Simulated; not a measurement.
# Ce2BiO2, revPBE +U with spin-orbit coupling: a self-consistent calculation at fixed positions

Program: an electronic-structure code (development build), plane waves with its own PAW datasets. The cell matches entry 2106025 of the Crystallography Open Database, at 1.005 times its volume per atom.

## Input

Lengths are in Å, energies in eV and positions fractional. Keys for the starting density, mixing and convergence are left out.

```yaml
crystal:
  lattice:
    - [0.0, 4.041106, 0.0]
    - [4.041106, 0.0, 0.0]
    - [2.020553, 2.020553, -6.880098]
  atoms:
    - { symbol: Ce, position: [0.344, 0.344, 0.312], spin: 1, spin_axis: [0.0, 1.0, 0.0] }
    - { symbol: Ce, position: [0.656, 0.656, 0.688], spin: 1, spin_axis: [0.0, 1.0, 0.0] }
    - { symbol: Bi, position: [0.0, 0.0, 0.0] }
    - { symbol: O, position: [0.25, 0.75, 0.5] }
    - { symbol: O, position: [0.75, 0.25, 0.5] }
kpoints:
  mp_grid: { grid: [5, 5, 3], shift: [0.5, 0.5, 0.5] }
magnetization:
  noncollinear: true
  spin_orbit: true
scf:
  occupations: { method: cold, width: 0.0103 }
hamiltonian:
  pseudopotentials: { kind: paw_fr }
  xc: revpbe
  hubbard:
    projectors: all-electron-ortho-atomic
    sites: [{ species: Ce, l: f, u_eff: 4.86 }]
basis:
  ecutwfc: 420
```

## Result

- Free energy: -26770.0601 eV per cell, -5354.0120 eV per atom (its zero depends on the PAW datasets)
- Energy extrapolated to zero smearing: -26770.0601 eV per cell
- Valence electrons: 51
- k-points at the start of the run: 38
- Spin: spinor wavefunctions
- Total spin moment of the cell: about (0.0, 0.9, -0.4) μB

Electrons near each atom are the smooth valence density's integral over a sphere (radii in Å: Ce 1.40, Bi 1.40, O 0.95). The spheres may overlap, only waves up to 11 Å⁻¹ are summed, and the values aren't ionic charges. The spin moments are the program's own, under a smooth weight round each atom that overlaps its neighbours', so an atom can show some of a neighbour's spin and they needn't add up to the total.

| Atom | Electrons | Spin moment (x, y, z), μB |
|---|---|---|
| Ce 1 | 9.32 | 0.00, 0.37, -0.08 |
| Ce 2 | 9.32 | 0.00, 0.37, -0.08 |
| Bi 3 | 12.99 | 0.00, 0.01, -0.05 |
| O 4 | 5.69 | 0.00, 0.01, 0.00 |
| O 5 | 5.69 | 0.00, 0.01, 0.00 |

Eigenvalues of the Hubbard occupation matrices (spin and orbital together):

- Ce 1 4f: 0.01 0.01 0.01 0.01 0.01 0.01 0.01 0.01 0.01 0.01 0.01 0.02 0.02 0.99
- Ce 2 4f: 0.01 0.01 0.01 0.01 0.01 0.01 0.01 0.01 0.01 0.01 0.01 0.02 0.02 0.99

Long-wave Fourier components of the smooth valence density, as its integral over the cell times exp(-iG·r), in electrons:

| h k l | d, Å | Re | Im |
|---|---|---|---|
| 0 0 1 | 6.880 | -5.81 | 0.00 |
| 0 1 0 | 3.877 | 2.85 | 0.00 |
| 0 1 1 | 3.877 | 2.85 | 0.00 |
| 1 0 0 | 3.877 | 2.86 | 0.00 |
| 1 0 1 | 3.877 | 2.86 | 0.00 |
| 0 0 2 | 3.440 | 10.9 | 0.00 |
| 0 1 2 | 3.032 | 17.2 | 0.00 |
| 0 1 -1 | 3.032 | 17.2 | 0.00 |
| 1 0 2 | 3.032 | 17.2 | 0.00 |
| 1 0 -1 | 3.032 | 17.2 | 0.00 |
| 1 1 1 | 2.857 | 7.18 | 0.00 |
| 1 -1 0 | 2.857 | 7.18 | 0.00 |
| 1 1 0 | 2.639 | 12.3 | 0.00 |
| 1 1 2 | 2.639 | 12.3 | 0.00 |

This state isn't known to be the ground state. An open f shell has many self-consistent states, and a run often ends in a higher one.
